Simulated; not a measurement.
# Cr2Ag2F6, r2SCAN: a self-consistent calculation at fixed positions

Program: an electronic-structure code (development build), plane waves with its own PAW datasets. The cell is a known structure type with other elements put in, at an estimated volume. It was generated, and needn't be a real material.

## Input

Lengths are in Å, energies in eV and positions fractional. Keys for the starting density, mixing and convergence are left out.

```yaml
crystal:
  lattice:
    - [2.81573475, 4.87699255, 0.0]
    - [-2.81573475, 4.87699255, 0.0]
    - [0.0, 0.0, 4.71847882]
  atoms:
    - { symbol: Cr, position: [0.0, 0.0, 0.0] }
    - { symbol: Cr, position: [0.0, 0.0, 0.5] }
    - { symbol: Ag, position: [0.3333, 0.3334, 0.75] }
    - { symbol: Ag, position: [0.6666, 0.6667, 0.25] }
    - { symbol: F, position: [0.8569, 0.8569, 0.25] }
    - { symbol: F, position: [0.1431, 0.7138, 0.75] }
    - { symbol: F, position: [0.2862, 0.8569, 0.25] }
    - { symbol: F, position: [0.1431, 0.1431, 0.75] }
    - { symbol: F, position: [0.8569, 0.2862, 0.25] }
    - { symbol: F, position: [0.7138, 0.1431, 0.75] }
kpoints:
  mp_grid: { grid: [4, 4, 4], shift: [0.0, 0.0, 0.5] }
magnetization:
  spin_polarized: false
scf:
  occupations: { method: fermi_dirac, width: 0.0222 }
  lower_state_search: "off"
hamiltonian:
  pseudopotentials: { kind: paw }
  xc: r2scan
basis:
  ecutwfc: 500
```

## Result

- Free energy: -26820.2277 eV per cell, -2682.0228 eV per atom (its zero depends on the PAW datasets)
- Energy extrapolated to zero smearing: -26820.2097 eV per cell
- Valence electrons: 108
- k-points at the start of the run: 14
- Spin: not polarised

Electrons near each atom are the smooth valence density's integral over a sphere (radii in Å: Cr 1.40, Ag 1.40, F 0.96). The spheres may overlap, only waves up to 11 Å⁻¹ are summed, and the values aren't ionic charges.

| Atom | Electrons |
|---|---|
| Cr 1 | 15.88 |
| Cr 2 | 15.88 |
| Ag 3 | 18.99 |
| Ag 4 | 18.99 |
| F 5 | 6.97 |
| F 6 | 6.97 |
| F 7 | 6.97 |
| F 8 | 6.97 |
| F 9 | 6.97 |
| F 10 | 6.97 |

Long-wave Fourier components of the smooth valence density, as its integral over the cell times exp(-iG·r), in electrons:

| h k l | d, Å | Re | Im |
|---|---|---|---|
| 0 1 0 | 4.877 | 20.5 | 0.00 |
| 1 0 0 | 4.877 | 20.5 | 0.00 |
| 1 1 0 | 4.877 | 20.5 | 0.00 |
| 0 1 1 | 3.391 | 30.5 | -0.01 |
| 0 1 -1 | 3.391 | -30.5 | 0.01 |
| 1 0 1 | 3.391 | 30.5 | 0.01 |
| 1 0 -1 | 3.391 | -30.5 | -0.01 |
| 1 1 1 | 3.391 | -30.5 | 0.00 |
| 1 1 -1 | 3.391 | 30.5 | 0.00 |
| 1 -1 0 | 2.816 | 33.9 | 0.02 |
| 2 1 0 | 2.816 | 33.9 | 0.01 |
| 1 2 0 | 2.816 | 33.9 | -0.01 |
| 0 2 0 | 2.438 | -7.32 | 0.01 |
| 2 0 0 | 2.438 | -7.32 | -0.01 |

This state isn't known to be the ground state.
